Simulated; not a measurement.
# CY2, r2SCAN: a self-consistent calculation at fixed positions

Program: an electronic-structure code (development build), plane waves with its own PAW datasets. The cell matches entry 1531888 of the Crystallography Open Database, at 1.047 times its volume per atom.

## Input

Lengths are in Å, energies in eV and positions fractional. Keys for the starting density, mixing and convergence are left out.

```yaml
crystal:
  lattice:
    - [1.840153, 3.187236, 0.0]
    - [-1.840153, 3.187236, 0.0]
    - [0.0, -2.124824, 6.079628]
  atoms:
    - { symbol: C, position: [0.0, 0.0, 0.0] }
    - { symbol: "Y", position: [0.25793, 0.25793, 0.77379] }
    - { symbol: "Y", position: [0.74207, 0.74207, 0.22621] }
kpoints:
  mp_grid: { grid: [6, 6, 3], shift: [0.0, 0.0, 0.0] }
magnetization:
  spin_polarized: false
scf:
  occupations: { method: gaussian, width: 0.0143 }
  lower_state_search: "off"
hamiltonian:
  pseudopotentials: { kind: paw }
  xc: r2scan
basis:
  ecutwfc: 500
```

## Result

- Free energy: -7972.3435 eV per cell, -2657.4478 eV per atom (its zero depends on the PAW datasets)
- Energy extrapolated to zero smearing: -7972.3432 eV per cell
- Valence electrons: 26
- k-points at the start of the run: 34
- Spin: not polarised

Electrons near each atom are the smooth valence density's integral over a sphere (radii in Å: C 1.06, Y 1.40). The spheres may overlap, only waves up to 11 Å⁻¹ are summed, and the values aren't ionic charges.

| Atom | Electrons |
|---|---|
| C 1 | 3.67 |
| Y 2 | 8.85 |
| Y 3 | 8.85 |

Long-wave Fourier components of the smooth valence density, as its integral over the cell times exp(-iG·r), in electrons:

| h k l | d, Å | Re | Im |
|---|---|---|---|
| 0 0 1 | 6.080 | 6.32 | 0.00 |
| 0 1 0 | 3.140 | 2.06 | 0.00 |
| 1 1 -1 | 3.140 | 2.06 | 0.00 |
| 1 0 0 | 3.140 | 2.06 | 0.00 |
| 0 0 2 | 3.040 | -7.43 | 0.00 |
| 0 1 -1 | 3.009 | -7.90 | 0.00 |
| 1 0 -1 | 3.009 | -7.90 | 0.00 |
| 1 1 0 | 3.009 | -7.91 | 0.00 |
| 0 1 1 | 2.612 | 10.8 | 0.00 |
| 1 0 1 | 2.612 | 10.8 | 0.00 |
| 1 1 -2 | 2.612 | 10.8 | 0.00 |
| 0 1 -2 | 2.400 | -0.31 | 0.00 |
| 1 1 1 | 2.400 | -0.31 | 0.00 |
| 1 0 -2 | 2.400 | -0.31 | 0.00 |

This state isn't known to be the ground state.
